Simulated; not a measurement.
# Pb2CoTlF6, a composed functional +U: a self-consistent calculation at fixed positions

Program: an electronic-structure code (development build), plane waves with its own PAW datasets. The cell is a known structure type with other elements put in, then strained and with its atoms displaced. It was generated, and needn't be a real material.

## Input

Lengths are in Å, energies in eV and positions fractional. Keys for the starting density, mixing and convergence are left out.

```yaml
crystal:
  lattice:
    - [-2.954559, 2.944054, 4.162722]
    - [2.96752, -3.005152, 4.215105]
    - [2.966462, 3.017055, -4.205937]
  atoms:
    - { symbol: Pb, position: [0.26369, 0.763997, 0.516854] }
    - { symbol: Pb, position: [0.755098, 0.257663, 0.516124] }
    - { symbol: Co, position: [0.995109, 0.996289, 0.002922] }
    - { symbol: Tl, position: [0.490827, 0.501563, 0.994824] }
    - { symbol: F, position: [0.258132, 0.262937, 0.530151] }
    - { symbol: F, position: [0.253808, 0.745009, 0.988147] }
    - { symbol: F, position: [0.733931, 0.714602, 0.459324] }
    - { symbol: F, position: [0.744551, 0.263921, 0.018958] }
    - { symbol: F, position: [0.259036, 0.258009, 0.996923] }
    - { symbol: F, position: [0.739103, 0.743258, 0.001816] }
kpoints:
  mp_grid: { grid: [4, 4, 4], shift: [0.5, 0.0, 0.0] }
magnetization:
  spin_polarized: false
scf:
  occupations: { method: cold, width: 0.1041 }
  lower_state_search: "off"
hamiltonian:
  pseudopotentials: { kind: paw }
  xc: { exchange: { rpw86: 0.56, slater: 0.44 }, correlation: pbe }
  hubbard:
    projectors: all-electron-ortho-atomic
    sites: [{ species: Co, l: d, u_eff: 1.77 }]
basis:
  ecutwfc: 420
```

## Result

- Free energy: -44773.5785 eV per cell, -4477.3578 eV per atom (its zero depends on the PAW datasets)
- Energy extrapolated to zero smearing: -44773.5733 eV per cell
- Valence electrons: 100
- k-points at the start of the run: 32
- Spin: not polarised

Electrons near each atom are the smooth valence density's integral over a sphere (radii in Å: Pb 1.40, Co 1.39, Tl 1.40, F 0.96). The spheres may overlap, only waves up to 11 Å⁻¹ are summed, and the values aren't ionic charges.

| Atom | Electrons |
|---|---|
| Pb 1 | 11.75 |
| Pb 2 | 11.75 |
| Co 3 | 16.21 |
| Tl 4 | 12.15 |
| F 5 | 6.72 |
| F 6 | 6.71 |
| F 7 | 6.72 |
| F 8 | 6.69 |
| F 9 | 6.71 |
| F 10 | 6.71 |

Eigenvalues of the Hubbard occupation matrices (for one spin):

- Co 3 3d: 0.41 0.56 0.98 0.98 0.98

Long-wave Fourier components of the smooth valence density, as its integral over the cell times exp(-iG·r), in electrons:

| h k l | d, Å | Re | Im |
|---|---|---|---|
| 0 1 -1 | 4.890 | 3.51 | 0.98 |
| 0 1 0 | 4.849 | 2.24 | 0.30 |
| 1 0 -1 | 4.835 | 1.16 | 0.47 |
| 1 0 0 | 4.824 | 2.42 | -0.09 |
| 0 0 1 | 4.214 | 16.7 | 1.41 |
| 1 -1 0 | 4.197 | 16.3 | -0.31 |
| 1 1 -1 | 4.189 | 16.3 | 2.41 |
| 0 2 -1 | 2.983 | 23.2 | 1.65 |
| 1 1 -2 | 2.983 | 23.3 | 2.18 |
| 1 -1 1 | 2.980 | 23.2 | -0.67 |
| 1 -1 -1 | 2.967 | 23.7 | 2.48 |
| 1 1 0 | 2.959 | 23.3 | -2.11 |
| 2 0 -1 | 2.946 | 23.1 | 1.10 |
| 0 1 -2 | 2.550 | 9.31 | 1.19 |

This state isn't known to be the ground state.
